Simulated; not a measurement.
# TlFe, PBE: a self-consistent calculation at fixed positions

Program: an electronic-structure code (development build), plane waves with its own PAW datasets. The cell is a known structure type with other elements put in, at an estimated volume. It was generated, and needn't be a real material.

## Input

Lengths are in Å, energies in eV and positions fractional. Keys for the starting density, mixing and convergence are left out.

```yaml
crystal:
  lattice:
    - [0.0, 2.797524, 2.797524]
    - [2.797524, 0.0, 2.797524]
    - [2.797524, 2.797524, 0.0]
  atoms:
    - { symbol: Tl, position: [0.0, 0.0, 0.0] }
    - { symbol: Fe, position: [0.5, 0.5, 0.5] }
kpoints:
  mp_grid: { grid: [6, 6, 6], shift: [0.0, 0.0, 0.0] }
magnetization:
  spin_polarized: false
scf:
  occupations: { method: fermi_dirac }
  lower_state_search: "off"
hamiltonian:
  pseudopotentials: { kind: paw }
  xc: pbe
basis:
  ecutwfc: 420
```

## Result

- Free energy: -15922.0165 eV per cell, -7961.0083 eV per atom (its zero depends on the PAW datasets)
- Energy extrapolated to zero smearing: -15921.9033 eV per cell
- Valence electrons: 29
- k-points at the start of the run: 16
- Spin: not polarised

Electrons near each atom are the smooth valence density's integral over a sphere (radii in Å: Tl 1.40, Fe 1.40). The spheres may overlap, only waves up to 11 Å⁻¹ are summed, and the values aren't ionic charges.

| Atom | Electrons |
|---|---|
| Tl 1 | 11.34 |
| Fe 2 | 15.23 |

Long-wave Fourier components of the smooth valence density, as its integral over the cell times exp(-iG·r), in electrons:

| h k l | d, Å | Re | Im |
|---|---|---|---|
| 0 0 1 | 3.230 | -4.46 | 0.00 |
| 0 1 0 | 3.230 | -4.46 | 0.00 |
| 1 0 0 | 3.230 | -4.46 | 0.00 |
| 1 1 1 | 3.230 | -4.46 | 0.00 |
| 0 1 1 | 2.797 | 17.3 | 0.00 |
| 1 0 1 | 2.797 | 17.3 | 0.00 |
| 1 1 0 | 2.797 | 17.3 | 0.00 |
| 0 1 -1 | 1.978 | 12.1 | 0.00 |
| 1 0 -1 | 1.978 | 12.1 | 0.00 |
| 1 1 2 | 1.978 | 12.1 | 0.00 |
| 1 2 1 | 1.978 | 12.1 | 0.00 |
| 1 -1 0 | 1.978 | 12.1 | 0.00 |
| 2 1 1 | 1.978 | 12.1 | 0.00 |
| 0 1 2 | 1.687 | -4.43 | 0.00 |

This state isn't known to be the ground state.
